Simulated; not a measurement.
# ThTi2O6, a composed functional: a self-consistent calculation at fixed positions

Program: an electronic-structure code (development build), plane waves with its own PAW datasets. The cell matches entry 9006639 of the Crystallography Open Database, at 1.012 times its volume per atom.

## Input

Lengths are in Å, energies in eV and positions fractional. Keys for the starting density, mixing and convergence are left out.

```yaml
crystal:
  lattice:
    - [0.0, 3.837734, 0.0]
    - [4.92617, -1.918867, 0.0]
    - [-1.523418, 1.918867, -6.184456]
  atoms:
    - { symbol: Th, position: [0.0, 0.0, 0.0] }
    - { symbol: Ti, position: [0.8236, 0.2524, 0.6052] }
    - { symbol: Ti, position: [0.1764, 0.7476, 0.3948] }
    - { symbol: O, position: [0.98, 0.645, 0.685] }
    - { symbol: O, position: [0.02, 0.355, 0.315] }
    - { symbol: O, position: [0.66, 0.205, 0.885] }
    - { symbol: O, position: [0.34, 0.795, 0.115] }
    - { symbol: O, position: [0.283, 0.156, 0.59] }
    - { symbol: O, position: [0.717, 0.844, 0.41] }
kpoints:
  mp_grid: { grid: [3, 3, 2], shift: [0, 0, 0] }
magnetization:
  spin_polarized: false
scf:
  occupations: { method: fermi_dirac, width: 0.075 }
hamiltonian:
  pseudopotentials: { kind: paw }
  xc:
    exchange: pbe
    correlation: pbe
    exx: { coeff: 0.261, omega: 0.185 }
basis:
  ecutwfc: 420
```

## Result

The hybrid ran on the mesh above. Its free energy and density were then corrected to a 5×4×3 mesh, by adding the change that a PBE run showed between the two meshes.

- Free energy: -21653.4197 eV per cell, -2405.9355 eV per atom (its zero depends on the PAW datasets)
- Valence electrons: 72
- k-points at the start of the run: 10
- Spin: not polarised

Electrons near each atom are the smooth valence density's integral over a sphere (radii in Å: Th 1.40, Ti 1.40, O 0.95). The spheres may overlap, only waves up to 11 Å⁻¹ are summed, and the values aren't ionic charges.

| Atom | Electrons |
|---|---|
| Th 1 | 8.52 |
| Ti 2 | 11.93 |
| Ti 3 | 11.93 |
| O 4 | 5.82 |
| O 5 | 5.82 |
| O 6 | 5.81 |
| O 7 | 5.81 |
| O 8 | 5.79 |
| O 9 | 5.79 |

Long-wave Fourier components of the smooth valence density, as its integral over the cell times exp(-iG·r), in electrons:

| h k l | d, Å | Re | Im |
|---|---|---|---|
| 0 0 1 | 6.184 | -13.0 | 0.00 |
| 0 1 0 | 4.783 | 9.35 | 0.00 |
| 0 1 -1 | 4.316 | -8.06 | 0.00 |
| 1 0 0 | 3.507 | 14.5 | 0.00 |
| 1 -1 1 | 3.507 | 14.5 | 0.00 |
| 0 1 1 | 3.409 | 17.8 | 0.00 |
| 1 0 1 | 3.344 | -16.6 | 0.00 |
| 1 -1 0 | 3.344 | -16.6 | 0.00 |
| 0 0 2 | 3.092 | 6.33 | 0.00 |
| 0 1 -2 | 2.937 | 16.3 | 0.00 |
| 1 -1 2 | 2.822 | 1.93 | 0.00 |
| 1 0 -1 | 2.822 | 1.93 | 0.00 |
| 1 0 2 | 2.584 | -5.20 | 0.00 |
| 1 -1 -1 | 2.584 | -5.20 | 0.00 |

This state isn't known to be the ground state.
